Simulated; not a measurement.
# OC3I4, B3LYP: a self-consistent calculation at fixed positions

Program: an electronic-structure code (development build), plane waves with its own PAW datasets. The system is an isolated atom, molecule or cluster in a periodic box.

## Input

Lengths are in Å, energies in eV and positions fractional. Keys for the starting density, mixing and convergence are left out.

```yaml
crystal:
  lattice:
    - [14.257776, 0.0, 0.0]
    - [0.0, 13.181867, 0.0]
    - [0.0, 0.0, 12.809424]
  atoms:
    - { symbol: O, position: [0.67567642, 0.393930564, 0.495204049] }
    - { symbol: C, position: [0.591156858, 0.414863362, 0.487852623] }
    - { symbol: C, position: [0.502193409, 0.441468092, 0.470794583] }
    - { symbol: C, position: [0.470523204, 0.549256368, 0.506881594] }
    - { symbol: I, position: [0.424720706, 0.350794991, 0.360994608] }
    - { symbol: I, position: [0.496171423, 0.649205009, 0.378222093] }
    - { symbol: I, position: [0.54713844, 0.598567338, 0.639005392] }
    - { symbol: I, position: [0.32432358, 0.550704929, 0.54334149] }
kpoints:
  mp_grid: { grid: [1, 1, 1], shift: [0, 0, 0] }
magnetization:
  spin_polarized: false
scf:
  occupations: { method: fermi_dirac }
hamiltonian:
  pseudopotentials: { kind: paw }
  xc: b3lyp
basis:
  ecutwfc: 420
```

## Result

- Free energy: -31433.9497 eV per cell, -3929.2437 eV per atom (its zero depends on the PAW datasets)
- Valence electrons: 86
- k-points at the start of the run: 1
- Spin: not polarised

Electrons near each atom are the smooth valence density's integral over a sphere (radii in Å: O 0.95, C 1.06, I 1.40). The spheres may overlap, only waves up to 11 Å⁻¹ are summed, and the values aren't ionic charges.

| Atom | Electrons |
|---|---|
| O 1 | 5.83 |
| C 2 | 4.83 |
| C 3 | 4.39 |
| C 4 | 3.94 |
| I 5 | 15.06 |
| I 6 | 15.13 |
| I 7 | 15.14 |
| I 8 | 15.13 |

Long-wave Fourier components of the smooth valence density, as its integral over the cell times exp(-iG·r), in electrons:

| h k l | d, Å | Re | Im |
|---|---|---|---|
| 1 0 0 | 14.258 | -68.1 | -11.1 |
| 0 1 0 | 13.182 | -63.8 | 8.86 |
| 0 0 1 | 12.809 | -66.2 | -7.96 |
| 1 1 0 | 9.679 | 49.7 | -0.04 |
| 1 -1 0 | 9.679 | 48.2 | 18.2 |
| 1 0 1 | 9.529 | 45.3 | 18.2 |
| 1 0 -1 | 9.529 | 55.7 | -0.05 |
| 0 1 1 | 9.187 | 40.6 | -5.42 |
| 0 1 -1 | 9.187 | 60.2 | -6.75 |
| 1 1 1 | 7.722 | -30.8 | -0.98 |
| 1 1 -1 | 7.722 | -50.5 | -2.55 |
| 1 -1 1 | 7.722 | -39.0 | -19.6 |
| 1 -1 -1 | 7.722 | -28.7 | -8.76 |
| 2 0 0 | 7.129 | 32.6 | 10.4 |

This state isn't known to be the ground state.
